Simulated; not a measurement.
# Ru4O8, PBE: a self-consistent calculation at fixed positions

Program: an electronic-structure code (development build), plane waves with its own PAW datasets. The cell is strained, with displaced atoms. It was generated, and needn't be a real material.

## Input

Lengths are in Å, energies in eV and positions fractional. Keys for the starting density, mixing and convergence are left out.

```yaml
crystal:
  lattice:
    - [4.912168, 0.000186, -0.001198]
    - [0.000186, 4.919229, 0.000807]
    - [-0.001198, 0.000807, 4.913135]
  atoms:
    - { symbol: Ru, position: [0.02313, 0.97179, 0.971296] }
    - { symbol: Ru, position: [0.497657, 0.027545, 0.513159] }
    - { symbol: Ru, position: [0.505208, 0.500811, 0.998032] }
    - { symbol: Ru, position: [0.996128, 0.488308, 0.493809] }
    - { symbol: O, position: [0.392484, 0.359059, 0.357248] }
    - { symbol: O, position: [0.161117, 0.658972, 0.878536] }
    - { symbol: O, position: [0.846733, 0.161624, 0.643587] }
    - { symbol: O, position: [0.653294, 0.865951, 0.140374] }
    - { symbol: O, position: [0.624639, 0.6653, 0.637274] }
    - { symbol: O, position: [0.819765, 0.363581, 0.135229] }
    - { symbol: O, position: [0.128812, 0.840381, 0.368441] }
    - { symbol: O, position: [0.341206, 0.143882, 0.85037] }
kpoints:
  mp_grid: { grid: [4, 4, 4], shift: [0.5, 0.5, 0.5] }
magnetization:
  spin_polarized: false
scf:
  occupations: { method: fermi_dirac }
  lower_state_search: "off"
hamiltonian:
  pseudopotentials: { kind: paw }
  xc: pbe
basis:
  ecutwfc: 420
```

## Result

- Free energy: -28043.6458 eV per cell, -2336.9705 eV per atom (its zero depends on the PAW datasets)
- Energy extrapolated to zero smearing: -28043.5352 eV per cell
- Valence electrons: 112
- k-points at the start of the run: 32
- Spin: not polarised

Electrons near each atom are the smooth valence density's integral over a sphere (radii in Å: Ru 1.40, O 0.95). The spheres may overlap, only waves up to 11 Å⁻¹ are summed, and the values aren't ionic charges.

| Atom | Electrons |
|---|---|
| Ru 1 | 15.92 |
| Ru 2 | 15.79 |
| Ru 3 | 15.88 |
| Ru 4 | 15.39 |
| O 5 | 5.71 |
| O 6 | 5.82 |
| O 7 | 5.73 |
| O 8 | 5.62 |
| O 9 | 5.65 |
| O 10 | 5.71 |
| O 11 | 5.63 |
| O 12 | 5.77 |

Long-wave Fourier components of the smooth valence density, as the integral over the cell of the density times exp(-iG·r), in electrons:

| h k l | d, Å | Re | Im |
|---|---|---|---|
| 0 1 0 | 4.919 | -0.28 | -0.08 |
| 0 0 1 | 4.913 | 0.00 | 2.96 |
| 1 0 0 | 4.912 | -2.20 | -0.10 |
| 0 1 1 | 3.477 | 0.07 | 8.61 |
| 1 1 0 | 3.476 | 2.91 | 1.44 |
| 1 -1 0 | 3.476 | -0.81 | -6.29 |
| 0 1 -1 | 3.476 | -0.38 | 0.37 |
| 1 0 -1 | 3.475 | -1.94 | -2.36 |
| 1 0 1 | 3.473 | 2.23 | -0.86 |
| 1 -1 -1 | 2.838 | 28.8 | -3.13 |
| 1 1 -1 | 2.838 | 26.0 | -1.25 |
| 1 1 1 | 2.837 | 30.3 | -0.13 |
| 1 -1 1 | 2.837 | 26.0 | -0.98 |
| 0 2 0 | 2.460 | 20.7 | 1.94 |

This state isn't known to be the ground state.
